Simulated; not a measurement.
# Pr2Co2C4, PBE: a self-consistent calculation at fixed positions

Program: an electronic-structure code (development build), plane waves with its own PAW datasets. The cell matches entry 1540893 of the Crystallography Open Database, at 0.979 times its volume per atom.

## Input

Lengths are in Å, energies in eV and positions fractional. Keys for the starting density, mixing and convergence are left out.

```yaml
crystal:
  lattice:
    - [3.67409403, 2.65988323, 0.0]
    - [3.67409403, -2.65988323, 0.0]
    - [1.08130856, 0.0, -5.20770188]
  atoms:
    - { symbol: Pr, position: [0.927, 0.073, 0.0] }
    - { symbol: Pr, position: [0.073, 0.927, 0.5] }
    - { symbol: Co, position: [0.64, 0.762, 0.941] }
    - { symbol: Co, position: [0.762, 0.64, 0.441] }
    - { symbol: C, position: [0.953, 0.593, 0.171] }
    - { symbol: C, position: [0.593, 0.953, 0.671] }
    - { symbol: C, position: [0.002, 0.852, 0.02] }
    - { symbol: C, position: [0.852, 0.002, 0.52] }
kpoints:
  mp_grid: { grid: [4, 4, 4], shift: [0.0, 0.0, 0.0] }
magnetization:
  spin_polarized: true
scf:
  occupations: { method: gaussian, width: 0.0535 }
hamiltonian:
  pseudopotentials: { kind: paw }
  xc: pbe
basis:
  ecutwfc: 420
```

## Result

- Free energy: -24950.9106 eV per cell, -3118.8638 eV per atom (its zero depends on the PAW datasets)
- Energy extrapolated to zero smearing: -24950.9058 eV per cell
- Valence electrons: 76
- k-points at the start of the run: 24
- Spin: collinear
- Total spin moment of the cell: about 0.4 μB

Electrons near each atom are the smooth valence density's integral over a sphere (radii in Å: Pr 1.40, Co 1.39, C 1.06). The spheres may overlap, only waves up to 11 Å⁻¹ are summed, and the values aren't ionic charges. The spin moments are the program's own, from other spheres that don't overlap.

| Atom | Electrons | Spin moment, μB |
|---|---|---|
| Pr 1 | 14.20 | 0.10 |
| Pr 2 | 14.20 | 0.10 |
| Co 3 | 18.26 | -0.07 |
| Co 4 | 18.26 | -0.07 |
| C 5 | 4.81 | 0.00 |
| C 6 | 4.81 | 0.00 |
| C 7 | 8.50 | 0.01 |
| C 8 | 8.50 | 0.01 |

Long-wave Fourier components of the smooth valence density, as its integral over the cell times exp(-iG·r), in electrons:

| h k l | d, Å | Re | Im |
|---|---|---|---|
| 0 1 0 | 4.277 | 12.9 | 30.9 |
| 1 0 0 | 4.277 | 12.9 | 30.9 |
| 1 1 0 | 3.597 | -9.55 | -9.42 |
| 0 1 1 | 3.521 | 5.44 | 7.29 |
| 1 0 1 | 3.521 | -5.44 | -7.29 |
| 0 1 -1 | 3.125 | 5.71 | -7.70 |
| 1 0 -1 | 3.125 | -5.71 | 7.70 |
| 1 -1 0 | 2.660 | 23.6 | 0.00 |
| 0 0 2 | 2.604 | 28.9 | 11.3 |
| 1 -1 1 | 2.369 | -8.22 | 15.8 |
| 1 -1 -1 | 2.369 | 8.22 | 15.8 |
| 0 1 2 | 2.354 | -5.64 | 9.89 |
| 1 0 2 | 2.354 | -5.64 | 9.89 |
| 1 1 2 | 2.348 | 9.10 | -16.4 |

This state isn't known to be the ground state. An open f shell has many self-consistent states, and a run often ends in a higher one.
